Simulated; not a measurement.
# Ge4N4Cl2, BLYP: a self-consistent calculation at fixed positions

Program: an electronic-structure code (development build), plane waves with its own PAW datasets. The cell is a known structure type with other elements put in, at an estimated volume. It was generated, and needn't be a real material.

## Input

Lengths are in Å, energies in eV and positions fractional. Keys for the starting density, mixing and convergence are left out.

```yaml
crystal:
  lattice:
    - [5.071302, 3.1288, 0.0]
    - [5.071302, -3.1288, 0.0]
    - [0.0, 0.0, -5.555294]
  atoms:
    - { symbol: Ge, position: [0.322, 0.028, 0.656] }
    - { symbol: Ge, position: [0.678, 0.972, 0.156] }
    - { symbol: Ge, position: [0.972, 0.678, 0.656] }
    - { symbol: Ge, position: [0.028, 0.322, 0.156] }
    - { symbol: "N", position: [0.342, 0.068, 0.334] }
    - { symbol: "N", position: [0.658, 0.932, 0.834] }
    - { symbol: "N", position: [0.932, 0.658, 0.334] }
    - { symbol: "N", position: [0.068, 0.342, 0.834] }
    - { symbol: Cl, position: [0.256, 0.744, 0.77] }
    - { symbol: Cl, position: [0.744, 0.256, 0.27] }
kpoints:
  mp_grid: { grid: [4, 4, 3], shift: [0.0, 0.0, 0.5] }
magnetization:
  spin_polarized: false
scf:
  occupations: { method: fermi_dirac }
  lower_state_search: "off"
hamiltonian:
  pseudopotentials: { kind: paw }
  xc: blyp
basis:
  ecutwfc: 420
```

## Result

- Free energy: -20924.4215 eV per cell, -2092.4421 eV per atom (its zero depends on the PAW datasets)
- Energy extrapolated to zero smearing: -20924.3551 eV per cell
- Valence electrons: 90
- k-points at the start of the run: 14
- Spin: not polarised

Electrons near each atom are the smooth valence density's integral over a sphere (radii in Å: Ge 1.40, N 1.02, Cl 1.28). The spheres may overlap, only waves up to 11 Å⁻¹ are summed, and the values aren't ionic charges.

| Atom | Electrons |
|---|---|
| Ge 1 | 13.74 |
| Ge 2 | 13.74 |
| Ge 3 | 13.74 |
| Ge 4 | 13.74 |
| N 5 | 4.89 |
| N 6 | 4.89 |
| N 7 | 4.89 |
| N 8 | 4.89 |
| Cl 9 | 6.66 |
| Cl 10 | 6.66 |

Long-wave Fourier components of the smooth valence density, as its integral over the cell times exp(-iG·r), in electrons:

| h k l | d, Å | Re | Im |
|---|---|---|---|
| 0 1 0 | 5.326 | 16.0 | 0.00 |
| 1 0 0 | 5.326 | 16.0 | 0.00 |
| 1 1 0 | 5.071 | -32.2 | 0.00 |
| 1 0 1 | 3.844 | 18.8 | 9.29 |
| 1 0 -1 | 3.844 | -18.8 | 9.29 |
| 0 1 1 | 3.844 | -18.8 | -9.29 |
| 0 1 -1 | 3.844 | 18.8 | -9.29 |
| 1 -1 0 | 3.129 | -20.3 | 0.00 |
| 1 2 0 | 2.974 | -29.6 | 0.00 |
| 2 1 0 | 2.974 | -29.6 | 0.00 |
| 0 0 2 | 2.778 | -26.7 | -20.9 |
| 1 -1 1 | 2.726 | 17.7 | 25.9 |
| 1 -1 -1 | 2.726 | -17.7 | 25.9 |
| 0 2 0 | 2.663 | 1.31 | 0.00 |

This state isn't known to be the ground state.
